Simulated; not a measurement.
# Ge2Ru2Lu, LDA +U with spin-orbit coupling: a self-consistent calculation at fixed positions

Program: an electronic-structure code (development build), plane waves with its own PAW datasets. The cell is a known structure type with other elements put in, at an estimated volume. It was generated, and needn't be a real material.

## Input

Lengths are in Å, energies in eV and positions fractional. Keys for the starting density, mixing and convergence are left out.

```yaml
crystal:
  lattice:
    - [0.0, 4.268576, 0.0]
    - [4.268576, 0.0, 0.0]
    - [2.134288, 2.134288, -4.957662]
  atoms:
    - { symbol: Ge, position: [0.375, 0.375, 0.25] }
    - { symbol: Ge, position: [0.625, 0.625, 0.75] }
    - { symbol: Ru, position: [0.75, 0.25, 0.5], spin: 2, spin_axis: [0.36771, 0.36771, -0.85415] }
    - { symbol: Ru, position: [0.25, 0.75, 0.5], spin: 2, spin_axis: [0.36771, 0.36771, -0.85415] }
    - { symbol: Lu, position: [0.0, 0.0, 0.0] }
kpoints:
  mp_grid: { grid: [5, 5, 4], shift: [0.0, 0.0, 0.5] }
magnetization:
  noncollinear: true
  spin_orbit: true
scf:
  occupations: { method: fermi_dirac, width: 0.0263 }
hamiltonian:
  pseudopotentials: { kind: paw_fr }
  xc: lda
  hubbard:
    projectors: all-electron-ortho-atomic
    sites: [{ species: Ru, l: d, u_eff: 3.96 }]
basis:
  ecutwfc: 420
```

## Result

- Free energy: -34456.1364 eV per cell, -6891.2273 eV per atom (its zero depends on the PAW datasets)
- Energy extrapolated to zero smearing: -34456.1338 eV per cell
- Valence electrons: 85
- k-points at the start of the run: 30
- Spin: spinor wavefunctions, with every site's spin moment under 0.01 μB

Electrons near each atom are the smooth valence density's integral over a sphere (radii in Å: Ge 1.40, Ru 1.40, Lu 1.40). The spheres may overlap, only waves up to 11 Å⁻¹ are summed, and the values aren't ionic charges.

| Atom | Electrons |
|---|---|
| Ge 1 | 13.41 |
| Ge 2 | 13.41 |
| Ru 3 | 15.40 |
| Ru 4 | 15.40 |
| Lu 5 | 22.68 |

Eigenvalues of the Hubbard occupation matrices (spin and orbital together):

- Ru 3 4d: 0.63 0.63 0.77 0.77 0.77 0.77 0.82 0.82 0.84 0.84
- Ru 4 4d: 0.63 0.63 0.77 0.77 0.77 0.77 0.82 0.82 0.84 0.84

Long-wave Fourier components of the smooth valence density, as its integral over the cell times exp(-iG·r), in electrons:

| h k l | d, Å | Re | Im |
|---|---|---|---|
| 0 0 1 | 4.958 | -5.36 | 0.00 |
| 0 1 0 | 3.921 | 3.94 | 0.00 |
| 0 1 1 | 3.921 | 3.95 | 0.00 |
| 1 0 0 | 3.921 | 3.94 | 0.00 |
| 1 0 1 | 3.921 | 3.95 | 0.00 |
| 1 1 1 | 3.018 | 17.0 | 0.00 |
| 1 -1 0 | 3.018 | 17.0 | 0.00 |
| 0 1 2 | 2.613 | 28.2 | 0.00 |
| 0 1 -1 | 2.613 | 28.2 | 0.00 |
| 1 0 2 | 2.613 | 28.2 | 0.00 |
| 1 0 -1 | 2.613 | 28.2 | 0.00 |
| 1 1 0 | 2.578 | 32.1 | 0.00 |
| 1 1 2 | 2.578 | 32.1 | 0.00 |
| 1 -1 1 | 2.578 | 32.1 | 0.00 |

This state isn't known to be the ground state.
